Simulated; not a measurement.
# Te4Au2Cl2, RPBE: a self-consistent calculation at fixed positions

Program: an electronic-structure code (development build), plane waves with its own PAW datasets. The cell is a slab in vacuum. It was generated, and needn't be a real material.

## Input

Lengths are in Å, energies in eV and positions fractional. Keys for the starting density, mixing and convergence are left out.

```yaml
crystal:
  lattice:
    - [6.30074, 0.0, 0.0]
    - [-0.087479, 8.747823, 0.0]
    - [0.0, 0.0, 20.0254542]
  atoms:
    - { symbol: Te, position: [0.962883, 0.941957, 0.57554021] }
    - { symbol: Te, position: [0.34534, 0.437065, 0.52896135] }
    - { symbol: Te, position: [0.358048, 0.053746, 0.53018389] }
    - { symbol: Te, position: [0.953532, 0.542498, 0.57152078] }
    - { symbol: Au, position: [0.90334, 0.736496, 0.4722072] }
    - { symbol: Au, position: [0.200232, 0.245573, 0.44026953] }
    - { symbol: Cl, position: [0.352741, 0.753137, 0.42445979] }
    - { symbol: Cl, position: [0.77023, 0.252797, 0.48739075] }
kpoints:
  mp_grid: { grid: [3, 2, 1], shift: [0.0, 0.0, 0.0] }
magnetization:
  spin_polarized: false
scf:
  occupations: { method: fermi_dirac, width: 0.0318 }
  lower_state_search: "off"
hamiltonian:
  pseudopotentials: { kind: paw }
  xc: rpbe
efield:
  axis: 3
  dipole_correction: true
  amplitude: 0.138
basis:
  ecutwfc: 420
```

## Result

- Free energy: -56447.3459 eV per cell, -7055.9182 eV per atom (its zero depends on the PAW datasets)
- Energy extrapolated to zero smearing: -56447.3446 eV per cell
- Valence electrons: 116
- k-points at the start of the run: 4
- Spin: not polarised

Electrons near each atom are the smooth valence density's integral over a sphere (radii in Å: Te 1.40, Au 1.40, Cl 1.28). The spheres may overlap, only waves up to 11 Å⁻¹ are summed, and the values aren't ionic charges.

| Atom | Electrons |
|---|---|
| Te 1 | 13.94 |
| Te 2 | 13.95 |
| Te 3 | 13.91 |
| Te 4 | 13.97 |
| Au 5 | 17.67 |
| Au 6 | 17.74 |
| Cl 7 | 6.08 |
| Cl 8 | 6.13 |

Long-wave Fourier components of the smooth valence density, as its integral over the cell times exp(-iG·r), in electrons:

| h k l | d, Å | Re | Im |
|---|---|---|---|
| 0 0 1 | 20.026 | -108 | 5.91 |
| 0 0 2 | 10.013 | 86.8 | -9.88 |
| 0 1 0 | 8.748 | -1.13 | -1.35 |
| 0 1 1 | 8.016 | -1.71 | 2.21 |
| 0 1 -1 | 8.016 | 4.27 | 1.57 |
| 0 0 3 | 6.675 | -58.0 | 10.9 |
| 0 1 2 | 6.588 | 3.32 | -3.64 |
| 0 1 -2 | 6.588 | -6.60 | -2.69 |
| 1 0 0 | 6.300 | 26.2 | -20.3 |
| 1 0 1 | 6.010 | -28.2 | 25.2 |
| 1 0 -1 | 6.010 | -18.4 | 12.7 |
| 1 0 2 | 5.333 | 23.3 | -24.7 |
| 1 0 -2 | 5.333 | 7.64 | -5.51 |
| 0 1 3 | 5.307 | -3.19 | 4.71 |

This state isn't known to be the ground state.
